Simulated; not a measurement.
# CaSb2O6, PBE: a self-consistent calculation at fixed positions

Program: an electronic-structure code (development build), plane waves with its own PAW datasets. The cell is strained, with displaced atoms. It was generated, and needn't be a real material.

## Input

Lengths are in Å, energies in eV and positions fractional. Keys for the starting density, mixing and convergence are left out.

```yaml
crystal:
  lattice:
    - [4.961245, 0.055076, -0.057418]
    - [-2.432925, 4.420139, 0.092245]
    - [-0.055025, 0.070308, 4.891798]
  atoms:
    - { symbol: Ca, position: [0.977496, 0.981294, 0.989075] }
    - { symbol: Sb, position: [0.328412, 0.662689, 0.504118] }
    - { symbol: Sb, position: [0.665027, 0.344298, 0.513922] }
    - { symbol: O, position: [0.383654, 0.002949, 0.282586] }
    - { symbol: O, position: [0.986448, 0.34999, 0.300654] }
    - { symbol: O, position: [0.622691, 0.639138, 0.288565] }
    - { symbol: O, position: [0.006809, 0.630198, 0.697609] }
    - { symbol: O, position: [0.609437, 0.984285, 0.72068] }
    - { symbol: O, position: [0.383436, 0.386149, 0.707459] }
kpoints:
  mp_grid: { grid: [4, 4, 4], shift: [0.0, 0.0, 0.5] }
magnetization:
  spin_polarized: false
scf:
  occupations: { method: fermi_dirac }
  lower_state_search: "off"
hamiltonian:
  pseudopotentials: { kind: paw }
  xc: pbe
basis:
  ecutwfc: 420
```

## Result

- Free energy: -18189.0350 eV per cell, -2021.0039 eV per atom (its zero depends on the PAW datasets)
- Energy extrapolated to zero smearing: -18189.0350 eV per cell
- Valence electrons: 76
- k-points at the start of the run: 32
- Spin: not polarised

Electrons near each atom are the smooth valence density's integral over a sphere (radii in Å: Ca 1.40, Sb 1.40, O 0.95). The spheres may overlap, only waves up to 11 Å⁻¹ are summed, and the values aren't ionic charges.

| Atom | Electrons |
|---|---|
| Ca 1 | 8.55 |
| Sb 2 | 15.17 |
| Sb 3 | 14.85 |
| O 4 | 5.85 |
| O 5 | 5.85 |
| O 6 | 5.93 |
| O 7 | 5.99 |
| O 8 | 5.90 |
| O 9 | 6.03 |

Long-wave Fourier components of the smooth valence density, as its integral over the cell times exp(-iG·r), in electrons:

| h k l | d, Å | Re | Im |
|---|---|---|---|
| 0 0 1 | 4.889 | -24.0 | 1.70 |
| 0 1 0 | 4.446 | -8.31 | 1.72 |
| 1 0 0 | 4.373 | -8.94 | 1.00 |
| 1 -1 0 | 4.291 | -7.41 | 0.84 |
| 0 1 1 | 3.338 | 17.5 | -0.68 |
| 1 -1 -1 | 3.281 | 14.7 | 0.55 |
| 1 0 -1 | 3.270 | 14.9 | 1.51 |
| 1 0 1 | 3.249 | 15.3 | 0.76 |
| 0 1 -1 | 3.243 | 18.2 | 1.50 |
| 1 -1 1 | 3.172 | 16.3 | 0.10 |
| 1 1 0 | 2.569 | 9.06 | 0.46 |
| 1 -2 0 | 2.519 | 8.10 | 0.23 |
| 2 -1 0 | 2.480 | 8.44 | 1.54 |
| 0 0 2 | 2.445 | -0.70 | -1.13 |

This state isn't known to be the ground state.
